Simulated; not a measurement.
# AuZn2Ag, a composed functional: a self-consistent calculation at fixed positions

Program: an electronic-structure code (development build), plane waves with its own PAW datasets. The cell is a known structure type with other elements put in, at an estimated volume. It was generated, and needn't be a real material.

## Input

Lengths are in Å, energies in eV and positions fractional. Keys for the starting density, mixing and convergence are left out.

```yaml
crystal:
  lattice:
    - [0.0, 3.119057, 3.119057]
    - [3.119057, 0.0, 3.119057]
    - [3.119057, 3.119057, 0.0]
  atoms:
    - { symbol: Au, position: [0.0, 0.0, 0.0] }
    - { symbol: Zn, position: [0.25, 0.25, 0.25] }
    - { symbol: Zn, position: [0.75, 0.75, 0.75] }
    - { symbol: Ag, position: [0.5, 0.5, 0.5] }
kpoints:
  mp_grid: { grid: [3, 3, 3], shift: [0, 0, 0] }
magnetization:
  spin_polarized: false
scf:
  occupations: { method: fermi_dirac, width: 0.0912 }
hamiltonian:
  pseudopotentials: { kind: paw }
  xc: { exchange: pbesol, correlation: pbesol, exx: { coeff: 0.244 } }
basis:
  ecutwfc: 420
```

## Result

The hybrid ran on the mesh above. Its free energy and density were then corrected to a 5×5×5 mesh, by adding the change that a PBEsol run showed between the two meshes.

- Free energy: -27173.2200 eV per cell, -6793.3050 eV per atom (its zero depends on the PAW datasets)
- Valence electrons: 62
- k-points at the start of the run: 4
- Spin: not polarised

Electrons near each atom are the smooth valence density's integral over a sphere (radii in Å: Au 1.40, Zn 1.40, Ag 1.40). The spheres may overlap, only waves up to 11 Å⁻¹ are summed, and the values aren't ionic charges.

| Atom | Electrons |
|---|---|
| Au 1 | 17.90 |
| Zn 2 | 11.38 |
| Zn 3 | 11.38 |
| Ag 4 | 18.14 |

Long-wave Fourier components of the smooth valence density, as its integral over the cell times exp(-iG·r), in electrons:

| h k l | d, Å | Re | Im |
|---|---|---|---|
| 0 0 1 | 3.602 | -0.70 | 0.00 |
| 0 1 0 | 3.602 | -0.70 | 0.00 |
| 1 0 0 | 3.602 | -0.70 | 0.00 |
| 1 1 1 | 3.602 | -0.70 | 0.00 |
| 0 1 1 | 3.119 | 7.88 | 0.00 |
| 1 0 1 | 3.119 | 7.88 | 0.00 |
| 1 1 0 | 3.119 | 7.88 | 0.00 |
| 0 1 -1 | 2.205 | 31.4 | 0.00 |
| 1 0 -1 | 2.205 | 31.4 | 0.00 |
| 1 1 2 | 2.205 | 31.4 | 0.00 |
| 1 2 1 | 2.205 | 31.4 | 0.00 |
| 1 -1 0 | 2.205 | 31.4 | 0.00 |
| 2 1 1 | 2.205 | 31.4 | 0.00 |
| 0 1 2 | 1.881 | -1.36 | 0.00 |

This state isn't known to be the ground state.
